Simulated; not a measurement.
# Co5La, PBE: a self-consistent calculation at fixed positions

Program: an electronic-structure code (development build), plane waves with its own PAW datasets. The cell is strained, with displaced atoms. It was generated, and needn't be a real material.

## Input

Lengths are in Å, energies in eV and positions fractional. Keys for the starting density, mixing and convergence are left out.

```yaml
crystal:
  lattice:
    - [2.562781, 4.388085, 0.018019]
    - [-2.579966, 4.398006, -0.001699]
    - [0.015322, 0.007322, 3.971564]
  atoms:
    - { symbol: Co, position: [0.316204, 0.329911, 0.004718] }
    - { symbol: Co, position: [0.689543, 0.656918, 0.946773] }
    - { symbol: La, position: [0.978926, 0.007165, 0.974611] }
    - { symbol: Co, position: [0.507394, 0.515053, 0.523382] }
    - { symbol: Co, position: [0.518174, 0.000334, 0.497738] }
    - { symbol: Co, position: [0.007441, 0.503355, 0.53209] }
kpoints:
  mp_grid: { grid: [4, 4, 5], shift: [0.5, 0.5, 0.5] }
magnetization:
  spin_polarized: false
scf:
  occupations: { method: fermi_dirac }
  lower_state_search: "off"
hamiltonian:
  pseudopotentials: { kind: paw }
  xc: pbe
basis:
  ecutwfc: 420
```

## Result

- Free energy: -31879.7315 eV per cell, -5313.2886 eV per atom (its zero depends on the PAW datasets)
- Energy extrapolated to zero smearing: -31879.4928 eV per cell
- Valence electrons: 96
- k-points at the start of the run: 40
- Spin: not polarised

Electrons near each atom are the smooth valence density's integral over a sphere (radii in Å: Co 1.39, La 1.40). The spheres may overlap, only waves up to 11 Å⁻¹ are summed, and the values aren't ionic charges.

| Atom | Electrons |
|---|---|
| Co 1 | 16.79 |
| Co 2 | 16.98 |
| La 3 | 8.35 |
| Co 4 | 16.81 |
| Co 5 | 16.80 |
| Co 6 | 16.96 |

Long-wave Fourier components of the smooth valence density, as its integral over the cell times exp(-iG·r), in electrons:

| h k l | d, Å | Re | Im |
|---|---|---|---|
| 0 1 0 | 4.446 | -23.1 | 0.73 |
| 1 0 0 | 4.431 | -19.3 | 2.76 |
| 1 1 0 | 4.393 | -25.3 | 0.83 |
| 0 0 1 | 3.971 | -8.59 | 9.95 |
| 1 0 1 | 2.970 | 2.77 | -1.30 |
| 0 1 -1 | 2.969 | 7.39 | 3.30 |
| 0 1 1 | 2.955 | -0.59 | -8.70 |
| 1 1 1 | 2.951 | 5.65 | -2.00 |
| 1 0 -1 | 2.945 | 11.1 | -1.48 |
| 1 1 -1 | 2.941 | -1.84 | 2.05 |
| 1 -1 0 | 2.571 | 14.1 | 1.29 |
| 1 2 0 | 2.549 | 14.4 | 4.62 |
| 2 1 0 | 2.541 | 13.5 | 1.57 |
| 0 2 0 | 2.223 | 23.3 | -3.41 |

This state isn't known to be the ground state.
